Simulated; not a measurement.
# Mo2P2O10, r2SCAN: a self-consistent calculation at fixed positions

Program: an electronic-structure code (development build), plane waves with its own PAW datasets. The cell is strained, with displaced atoms. It was generated, and needn't be a real material.

## Input

Lengths are in Å, energies in eV and positions fractional. Keys for the starting density, mixing and convergence are left out.

```yaml
crystal:
  lattice:
    - [3.713184, 3.60061, 0.007105]
    - [3.70261, -3.589755, -0.000856]
    - [3.460008, -0.002007, -6.417846]
  atoms:
    - { symbol: Mo, position: [0.735045, 0.238618, 0.496587] }
    - { symbol: Mo, position: [0.278902, 0.755045, 0.986961] }
    - { symbol: P, position: [0.834631, 0.633724, 0.776631] }
    - { symbol: P, position: [0.611272, 0.831281, 0.31728] }
    - { symbol: O, position: [0.095268, 0.397309, 0.264098] }
    - { symbol: O, position: [0.415547, 0.06818, 0.764538] }
    - { symbol: O, position: [0.919324, 0.871725, 0.553674] }
    - { symbol: O, position: [0.875388, 0.924261, 0.092522] }
    - { symbol: O, position: [0.101961, 0.526545, 0.862047] }
    - { symbol: O, position: [0.544953, 0.091205, 0.368196] }
    - { symbol: O, position: [0.802828, 0.393117, 0.736244] }
    - { symbol: O, position: [0.396021, 0.780095, 0.219491] }
    - { symbol: O, position: [0.585577, 0.57651, 0.95586] }
    - { symbol: O, position: [0.534562, 0.531522, 0.473989] }
kpoints:
  mp_grid: { grid: [4, 4, 3], shift: [0.0, 0.5, 0.5] }
magnetization:
  spin_polarized: false
scf:
  occupations: { method: fermi_dirac }
  lower_state_search: "off"
hamiltonian:
  pseudopotentials: { kind: paw }
  xc: r2scan
basis:
  ecutwfc: 500
```

## Result

- Free energy: -17135.8225 eV per cell, -1223.9873 eV per atom (its zero depends on the PAW datasets)
- Energy extrapolated to zero smearing: -17135.6804 eV per cell
- Valence electrons: 98
- k-points at the start of the run: 24
- Spin: not polarised

Electrons near each atom are the smooth valence density's integral over a sphere (radii in Å: Mo 1.40, P 1.39, O 0.95). The spheres may overlap, only waves up to 11 Å⁻¹ are summed, and the values aren't ionic charges.

| Atom | Electrons |
|---|---|
| Mo 1 | 13.29 |
| Mo 2 | 13.29 |
| P 3 | 10.16 |
| P 4 | 9.03 |
| O 5 | 5.58 |
| O 6 | 5.76 |
| O 7 | 5.85 |
| O 8 | 5.73 |
| O 9 | 5.71 |
| O 10 | 5.99 |
| O 11 | 6.10 |
| O 12 | 5.91 |
| O 13 | 6.15 |
| O 14 | 6.02 |

Long-wave Fourier components of the smooth valence density, as its integral over the cell times exp(-iG·r), in electrons:

| h k l | d, Å | Re | Im |
|---|---|---|---|
| 0 0 1 | 6.421 | -1.17 | 0.56 |
| 1 0 0 | 4.843 | -8.39 | 9.31 |
| 0 1 0 | 4.825 | -4.49 | 9.03 |
| 1 0 1 | 4.746 | 0.02 | -16.3 |
| 0 1 1 | 4.740 | -1.82 | 15.0 |
| 1 1 1 | 3.705 | 1.09 | -7.39 |
| 1 -1 0 | 3.595 | -18.6 | 2.93 |
| 1 0 -1 | 3.345 | 7.11 | -22.9 |
| 0 1 -1 | 3.335 | -7.47 | 26.0 |
| 1 1 0 | 3.265 | 9.86 | -0.86 |
| 0 1 2 | 3.252 | 4.54 | -2.29 |
| 1 0 2 | 3.250 | 1.17 | -2.24 |
| 0 0 2 | 3.210 | 7.53 | 8.50 |
| 1 1 2 | 3.156 | 33.0 | 0.35 |

This state isn't known to be the ground state.
